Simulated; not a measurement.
# I8Au2Li2, PBE: a self-consistent calculation at fixed positions

Program: an electronic-structure code (development build), plane waves with its own PAW datasets. The cell is a slab in vacuum. It was generated, and needn't be a real material.

## Input

Lengths are in Å, energies in eV and positions fractional. Keys for the starting density, mixing and convergence are left out.

```yaml
crystal:
  lattice:
    - [8.365743, 0.0, 0.0]
    - [-0.758902, 13.215347, 0.0]
    - [0.0, 0.0, 20.48847764]
  atoms:
    - { symbol: I, position: [0.295008, 0.116699, 0.44702573] }
    - { symbol: I, position: [0.008866, 0.385062, 0.52500111] }
    - { symbol: I, position: [0.545422, 0.874321, 0.52552149] }
    - { symbol: I, position: [0.763664, 0.629101, 0.47539128] }
    - { symbol: Au, position: [0.715002, 0.969478, 0.57951888] }
    - { symbol: Au, position: [0.254369, 0.487213, 0.57782363] }
    - { symbol: I, position: [0.78962, 0.139503, 0.41486733] }
    - { symbol: I, position: [0.522291, 0.354407, 0.49037264] }
    - { symbol: I, position: [0.945241, 0.89051, 0.55712502] }
    - { symbol: I, position: [0.253768, 0.636747, 0.49040559] }
    - { symbol: Li, position: [0.234784, 0.987815, 0.58513267] }
    - { symbol: Li, position: [0.734592, 0.500538, 0.57766652] }
kpoints:
  mp_grid: { grid: [2, 2, 1], shift: [0.0, 0.5, 0.0] }
magnetization:
  spin_polarized: false
scf:
  occupations: { method: fermi_dirac, width: 0.015 }
  lower_state_search: "off"
hamiltonian:
  pseudopotentials: { kind: paw }
  xc: pbe
efield:
  axis: 3
  dipole_correction: true
basis:
  ecutwfc: 420
```

## Result

- Free energy: -86806.8487 eV per cell, -7233.9041 eV per atom (its zero depends on the PAW datasets)
- Energy extrapolated to zero smearing: -86806.8357 eV per cell
- Valence electrons: 180
- k-points at the start of the run: 2
- Spin: not polarised

Electrons near each atom are the smooth valence density's integral over a sphere (radii in Å: I 1.40, Au 1.40, Li 1.40). The spheres may overlap, only waves up to 11 Å⁻¹ are summed, and the values aren't ionic charges.

| Atom | Electrons |
|---|---|
| I 1 | 14.92 |
| I 2 | 15.03 |
| I 3 | 15.48 |
| I 4 | 15.00 |
| Au 5 | 18.41 |
| Au 6 | 17.70 |
| I 7 | 14.91 |
| I 8 | 14.93 |
| I 9 | 15.32 |
| I 10 | 14.98 |
| Li 11 | 2.28 |
| Li 12 | 2.36 |

Long-wave Fourier components of the smooth valence density, as its integral over the cell times exp(-iG·r), in electrons:

| h k l | d, Å | Re | Im |
|---|---|---|---|
| 0 0 1 | 20.488 | -167 | 12.9 |
| 0 1 0 | 13.215 | 2.21 | 1.14 |
| 0 1 1 | 11.106 | -12.4 | -4.23 |
| 0 1 -1 | 11.106 | 13.8 | -0.51 |
| 0 0 2 | 10.244 | 134 | -22.4 |
| 1 0 0 | 8.352 | -3.92 | 10.8 |
| 0 1 2 | 8.097 | 14.1 | 7.97 |
| 0 1 -2 | 8.097 | -30.7 | 2.99 |
| 1 0 1 | 7.734 | 6.77 | -5.44 |
| 1 0 -1 | 7.734 | 2.45 | -12.3 |
| 1 -1 0 | 7.250 | 1.96 | 32.8 |
| 1 1 0 | 6.884 | -13.1 | 33.7 |
| 1 -1 1 | 6.835 | -17.9 | -24.1 |
| 1 -1 -1 | 6.835 | 14.2 | -32.0 |

This state isn't known to be the ground state.
